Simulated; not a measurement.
# Pb4Ge4Ho4, a composed functional: a self-consistent calculation at fixed positions

Program: an electronic-structure code (development build), plane waves with its own PAW datasets. The cell is a known structure type with other elements put in, at an estimated volume. It was generated, and needn't be a real material.

## Input

Lengths are in Å, energies in eV and positions fractional. Keys for the starting density, mixing and convergence are left out.

```yaml
crystal:
  lattice:
    - [7.75346, 0.0, 0.0]
    - [0.0, 4.527463, 0.0]
    - [0.0, 0.0, 8.968604]
  atoms:
    - { symbol: Pb, position: [0.134, 0.25, 0.069] }
    - { symbol: Pb, position: [0.366, 0.75, 0.569] }
    - { symbol: Pb, position: [0.634, 0.25, 0.431] }
    - { symbol: Pb, position: [0.866, 0.75, 0.931] }
    - { symbol: Ge, position: [0.262, 0.25, 0.381] }
    - { symbol: Ge, position: [0.238, 0.75, 0.881] }
    - { symbol: Ge, position: [0.762, 0.25, 0.119] }
    - { symbol: Ge, position: [0.738, 0.75, 0.619] }
    - { symbol: Ho, position: [0.033, 0.25, 0.681] }
    - { symbol: Ho, position: [0.467, 0.75, 0.181] }
    - { symbol: Ho, position: [0.533, 0.25, 0.819] }
    - { symbol: Ho, position: [0.967, 0.75, 0.319] }
kpoints:
  mp_grid: { grid: [3, 4, 2], shift: [0.5, 0.0, 0.5] }
magnetization:
  spin_polarized: false
scf:
  occupations: { method: cold, width: 0.0209 }
  lower_state_search: "off"
hamiltonian:
  pseudopotentials: { kind: paw }
  xc: { exchange: pbe, correlation: lyp }
basis:
  ecutwfc: 420
```

## Result

- Free energy: -109975.9336 eV per cell, -9164.6611 eV per atom (its zero depends on the PAW datasets)
- Energy extrapolated to zero smearing: -109975.9324 eV per cell
- Valence electrons: 196
- k-points at the start of the run: 6
- Spin: not polarised

Electrons near each atom are the smooth valence density's integral over a sphere (radii in Å: Pb 1.40, Ge 1.40, Ho 1.40). The spheres may overlap, only waves up to 11 Å⁻¹ are summed, and the values aren't ionic charges.

| Atom | Electrons |
|---|---|
| Pb 1 | 12.14 |
| Pb 2 | 12.14 |
| Pb 3 | 12.14 |
| Pb 4 | 12.14 |
| Ge 5 | 12.91 |
| Ge 6 | 12.91 |
| Ge 7 | 12.91 |
| Ge 8 | 12.91 |
| Ho 9 | 18.93 |
| Ho 10 | 18.93 |
| Ho 11 | 18.93 |
| Ho 12 | 18.93 |

Long-wave Fourier components of the smooth valence density, as its integral over the cell times exp(-iG·r), in electrons:

| h k l | d, Å | Re | Im |
|---|---|---|---|
| 1 0 1 | 5.865 | 0.80 | 0.00 |
| 1 0 -1 | 5.865 | 0.80 | 0.00 |
| 0 0 2 | 4.484 | -13.3 | 0.00 |
| 0 1 1 | 4.042 | 11.4 | 0.00 |
| 0 1 -1 | 4.042 | -11.4 | 0.00 |
| 1 0 2 | 3.882 | 12.7 | 0.00 |
| 1 0 -2 | 3.882 | -12.7 | 0.00 |
| 2 0 0 | 3.877 | 9.55 | 0.00 |
| 1 1 1 | 3.584 | 12.5 | 0.00 |
| 1 1 -1 | 3.584 | 12.5 | 0.00 |
| 1 -1 1 | 3.584 | -12.5 | 0.00 |
| 1 -1 -1 | 3.584 | -12.5 | 0.00 |
| 2 0 1 | 3.558 | 11.8 | 0.00 |
| 2 0 -1 | 3.558 | -11.8 | 0.00 |

A later search on this cell and these settings reached a state 1.9 meV per atom lower, so the state above isn't the ground state.
